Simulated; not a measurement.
# Ca2Al4O8, PBE: a self-consistent calculation at fixed positions

Program: an electronic-structure code (development build), plane waves with its own PAW datasets. The cell is a known structure type with other elements put in, at an estimated volume. It was generated, and needn't be a real material.

## Input

Lengths are in Å, energies in eV and positions fractional. Keys for the starting density, mixing and convergence are left out.

```yaml
crystal:
  lattice:
    - [0.0, 4.399512, 4.399512]
    - [4.399512, 0.0, 4.399512]
    - [4.399512, 4.399512, 0.0]
  atoms:
    - { symbol: Ca, position: [0.125, 0.125, 0.125] }
    - { symbol: Ca, position: [0.875, 0.875, 0.875] }
    - { symbol: Al, position: [0.5, 0.5, 0.5] }
    - { symbol: Al, position: [0.0, 0.5, 0.5] }
    - { symbol: Al, position: [0.5, 0.5, 0.0] }
    - { symbol: Al, position: [0.5, 0.0, 0.5] }
    - { symbol: O, position: [0.2633, 0.2633, 0.2633] }
    - { symbol: O, position: [0.2899, 0.7367, 0.7367] }
    - { symbol: O, position: [0.2633, 0.2633, 0.7101] }
    - { symbol: O, position: [0.7367, 0.2899, 0.7367] }
    - { symbol: O, position: [0.7101, 0.2633, 0.2633] }
    - { symbol: O, position: [0.7367, 0.7367, 0.7367] }
    - { symbol: O, position: [0.2633, 0.7101, 0.2633] }
    - { symbol: O, position: [0.7367, 0.7367, 0.2899] }
kpoints:
  mp_grid: { grid: [4, 4, 4], shift: [0.0, 0.0, 0.0] }
magnetization:
  spin_polarized: false
scf:
  occupations: { method: fermi_dirac }
  lower_state_search: "off"
hamiltonian:
  pseudopotentials: { kind: paw }
  xc: pbe
basis:
  ecutwfc: 420
```

## Result

- Free energy: -10342.1089 eV per cell, -738.7221 eV per atom (its zero depends on the PAW datasets)
- Energy extrapolated to zero smearing: -10342.1089 eV per cell
- Valence electrons: 80
- k-points at the start of the run: 8
- Spin: not polarised

Electrons near each atom are the smooth valence density's integral over a sphere (radii in Å: Ca 1.40, Al 1.40, O 0.95). The spheres may overlap, only waves up to 11 Å⁻¹ are summed, and the values aren't ionic charges.

| Atom | Electrons |
|---|---|
| Ca 1 | 9.03 |
| Ca 2 | 9.03 |
| Al 3 | 2.44 |
| Al 4 | 2.44 |
| Al 5 | 2.44 |
| Al 6 | 2.44 |
| O 7 | 5.72 |
| O 8 | 5.72 |
| O 9 | 5.72 |
| O 10 | 5.72 |
| O 11 | 5.72 |
| O 12 | 5.72 |
| O 13 | 5.72 |
| O 14 | 5.72 |

Long-wave Fourier components of the smooth valence density, as its integral over the cell times exp(-iG·r), in electrons:

| h k l | d, Å | Re | Im |
|---|---|---|---|
| 0 0 1 | 5.080 | 2.44 | 0.00 |
| 0 1 0 | 5.080 | 2.44 | 0.00 |
| 1 0 0 | 5.080 | 2.44 | 0.00 |
| 1 1 1 | 5.080 | -2.44 | 0.00 |
| 0 1 -1 | 3.111 | 12.9 | 0.00 |
| 1 0 -1 | 3.111 | 12.9 | 0.00 |
| 1 1 2 | 3.111 | -12.9 | 0.00 |
| 1 -1 0 | 3.111 | 12.9 | 0.00 |
| 1 2 1 | 3.111 | -12.9 | 0.00 |
| 2 1 1 | 3.111 | -12.9 | 0.00 |
| 1 1 -1 | 2.653 | 6.22 | 0.00 |
| 1 2 0 | 2.653 | -6.22 | 0.00 |
| 2 1 0 | 2.653 | -6.22 | 0.00 |
| 2 2 1 | 2.653 | -6.22 | 0.00 |

This state isn't known to be the ground state.
